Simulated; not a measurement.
# Ga2Sb2, a composed functional: a self-consistent calculation at fixed positions

Program: an electronic-structure code (development build), plane waves with its own PAW datasets. The cell is a slab in vacuum. It was generated, and needn't be a real material.

## Input

Lengths are in Å, energies in eV and positions fractional. Keys for the starting density, mixing and convergence are left out.

```yaml
crystal:
  lattice:
    - [4.352383, 0.0, 0.0]
    - [2.173502, 3.766001, 0.0]
    - [0.0, 0.0, 21.87346662]
  atoms:
    - { symbol: Ga, position: [0.955456, 0.802171, 0.38859867] }
    - { symbol: Ga, position: [0.286691, 0.135012, 0.57062904] }
    - { symbol: Sb, position: [0.161982, 0.1846, 0.44862101] }
    - { symbol: Sb, position: [0.610043, 0.531865, 0.61140133] }
kpoints:
  mp_grid: { grid: [5, 5, 1], shift: [0.5, 0.0, 0.0] }
magnetization:
  spin_polarized: false
scf:
  occupations: { method: fermi_dirac }
  lower_state_search: "off"
hamiltonian:
  pseudopotentials: { kind: paw }
  xc: { exchange: rpbe, correlation: lda }
efield:
  axis: 3
  dipole_correction: true
basis:
  ecutwfc: 420
```

## Result

- Free energy: -20748.5595 eV per cell, -5187.1399 eV per atom (its zero depends on the PAW datasets)
- Energy extrapolated to zero smearing: -20748.5091 eV per cell
- Valence electrons: 56
- k-points at the start of the run: 13
- Spin: not polarised

Electrons near each atom are the smooth valence density's integral over a sphere (radii in Å: Ga 1.40, Sb 1.40). The spheres may overlap, only waves up to 11 Å⁻¹ are summed, and the values aren't ionic charges.

| Atom | Electrons |
|---|---|
| Ga 1 | 11.83 |
| Ga 2 | 12.09 |
| Sb 3 | 13.16 |
| Sb 4 | 13.16 |

Long-wave Fourier components of the smooth valence density, as its integral over the cell times exp(-iG·r), in electrons:

| h k l | d, Å | Re | Im |
|---|---|---|---|
| 0 0 1 | 21.873 | -46.9 | 2.09 |
| 0 0 2 | 10.937 | 23.9 | -2.84 |
| 0 0 3 | 7.291 | 2.38 | 1.80 |
| 0 0 4 | 5.468 | -21.3 | 0.50 |
| 0 0 5 | 4.375 | 27.6 | -3.08 |
| 1 0 0 | 3.770 | 4.77 | -9.27 |
| 1 1 0 | 3.767 | -7.83 | -11.5 |
| 0 1 0 | 3.766 | 3.80 | -5.57 |
| 1 0 1 | 3.715 | -5.40 | -4.07 |
| 1 0 -1 | 3.715 | -3.24 | 24.1 |
| 1 1 1 | 3.713 | 19.3 | 12.9 |
| 1 1 -1 | 3.713 | -2.74 | 8.90 |
| 0 1 1 | 3.711 | 0.42 | -0.13 |
| 0 1 -1 | 3.711 | -9.59 | 14.1 |

This state isn't known to be the ground state.
